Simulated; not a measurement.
# Pd2YbSi2, a composed functional: a self-consistent calculation at fixed positions

Program: an electronic-structure code (development build), plane waves with its own PAW datasets. The cell is a known structure type with other elements put in, then strained and with its atoms displaced. It was generated, and needn't be a real material.

## Input

Lengths are in Å, energies in eV and positions fractional. Keys for the starting density, mixing and convergence are left out.

```yaml
crystal:
  lattice:
    - [0.00512, 4.296583, -0.013591]
    - [4.203519, 0.00512, 0.001189]
    - [2.102926, 2.166782, -4.913807]
  atoms:
    - { symbol: Pd, position: [0.75738, 0.227334, 0.470942] }
    - { symbol: Pd, position: [0.259741, 0.720983, 0.474001] }
    - { symbol: Yb, position: [0.021718, 0.941477, 0.997046] }
    - { symbol: Si, position: [0.35191, 0.356055, 0.261581] }
    - { symbol: Si, position: [0.598471, 0.586687, 0.773827] }
kpoints:
  mp_grid: { grid: [5, 5, 4], shift: [0.5, 0.5, 0.5] }
magnetization:
  spin_polarized: false
scf:
  occupations: { method: gaussian, width: 0.0366 }
  lower_state_search: "off"
hamiltonian:
  pseudopotentials: { kind: paw }
  xc: { exchange: slater, correlation: pbe }
basis:
  ecutwfc: 420
```

## Result

- Free energy: -28258.2400 eV per cell, -5651.6480 eV per atom (its zero depends on the PAW datasets)
- Energy extrapolated to zero smearing: -28258.2379 eV per cell
- Valence electrons: 68
- k-points at the start of the run: 50
- Spin: not polarised

Electrons near each atom are the smooth valence density's integral over a sphere (radii in Å: Pd 1.40, Yb 1.40, Si 1.40). The spheres may overlap, only waves up to 11 Å⁻¹ are summed, and the values aren't ionic charges.

| Atom | Electrons |
|---|---|
| Pd 1 | 17.48 |
| Pd 2 | 17.51 |
| Yb 3 | 21.99 |
| Si 4 | 3.88 |
| Si 5 | 3.35 |

Long-wave Fourier components of the smooth valence density, as its integral over the cell times exp(-iG·r), in electrons:

| h k l | d, Å | Re | Im |
|---|---|---|---|
| 0 0 1 | 4.907 | -9.26 | -4.89 |
| 1 0 1 | 3.945 | 16.4 | -2.29 |
| 1 0 0 | 3.927 | 15.7 | -2.99 |
| 0 1 0 | 3.865 | 14.1 | 6.13 |
| 0 1 1 | 3.863 | 15.0 | 6.98 |
| 1 1 1 | 3.008 | -4.41 | -1.96 |
| 1 -1 0 | 3.001 | -6.27 | -2.95 |
| 1 0 2 | 2.611 | 15.2 | -1.68 |
| 1 0 -1 | 2.595 | 15.4 | -2.08 |
| 0 1 -1 | 2.583 | 15.2 | 5.26 |
| 0 1 2 | 2.581 | 14.4 | 5.79 |
| 1 1 2 | 2.569 | 32.3 | 12.7 |
| 1 -1 1 | 2.566 | 33.2 | -7.81 |
| 1 1 0 | 2.560 | 34.3 | 5.60 |

This state isn't known to be the ground state.
